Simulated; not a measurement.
# PdO2, PBE: a self-consistent calculation at fixed positions

Program: an electronic-structure code (development build), plane waves with its own PAW datasets. The cell is a slab in vacuum. It was generated, and needn't be a real material.

## Input

Lengths are in Å, energies in eV and positions fractional. Keys for the starting density, mixing and convergence are left out.

```yaml
crystal:
  lattice:
    - [2.822745, 0.0, 0.0]
    - [-1.195505, -5.135611, 0.0]
    - [0.0, 0.0, 9.158489]
  atoms:
    - { symbol: Pd, position: [0.111782, 0.862009, 0.110083] }
    - { symbol: O, position: [0.811237, 0.131243, 0.075402] }
    - { symbol: O, position: [0.612273, 0.606097, 0.136257] }
kpoints:
  mp_grid: { grid: [7, 4, 1], shift: [0.0, 0.0, 0.0] }
magnetization:
  spin_polarized: false
scf:
  occupations: { method: fermi_dirac }
  lower_state_search: "off"
hamiltonian:
  pseudopotentials: { kind: paw }
  xc: pbe
basis:
  ecutwfc: 420
```

## Result

- Free energy: -8101.3179 eV per cell, -2700.4393 eV per atom (its zero depends on the PAW datasets)
- Energy extrapolated to zero smearing: -8101.2280 eV per cell
- Valence electrons: 30
- k-points at the start of the run: 15
- Spin: not polarised

Electrons near each atom are the smooth valence density's integral over a sphere (radii in Å: Pd 1.40, O 0.95). The spheres may overlap, only waves up to 11 Å⁻¹ are summed, and the values aren't ionic charges.

| Atom | Electrons |
|---|---|
| Pd 1 | 17.98 |
| O 2 | 5.48 |
| O 3 | 5.58 |

Long-wave Fourier components of the smooth valence density, as the integral over the cell of the density times exp(-iG·r), in electrons:

| h k l | d, Å | Re | Im |
|---|---|---|---|
| 0 0 1 | 9.159 | 22.1 | -17.9 |
| 0 1 0 | 5.136 | 9.13 | 10.8 |
| 0 0 2 | 4.579 | 5.02 | -23.6 |
| 0 1 1 | 4.479 | 15.2 | 2.67 |
| 0 1 -1 | 4.479 | -0.04 | 11.5 |
| 0 1 2 | 3.418 | 13.3 | -7.53 |
| 0 1 -2 | 3.418 | -5.57 | 6.26 |
| 0 0 3 | 3.053 | -8.59 | -16.8 |
| 1 0 0 | 2.749 | 6.58 | -0.39 |
| 1 -1 0 | 2.691 | 2.37 | -6.96 |
| 1 0 1 | 2.633 | 4.80 | -3.52 |
| 1 0 -1 | 2.633 | 5.97 | 3.28 |
| 0 1 3 | 2.624 | 5.06 | -12.9 |
| 0 1 -3 | 2.624 | -5.49 | 0.51 |

This state isn't known to be the ground state.
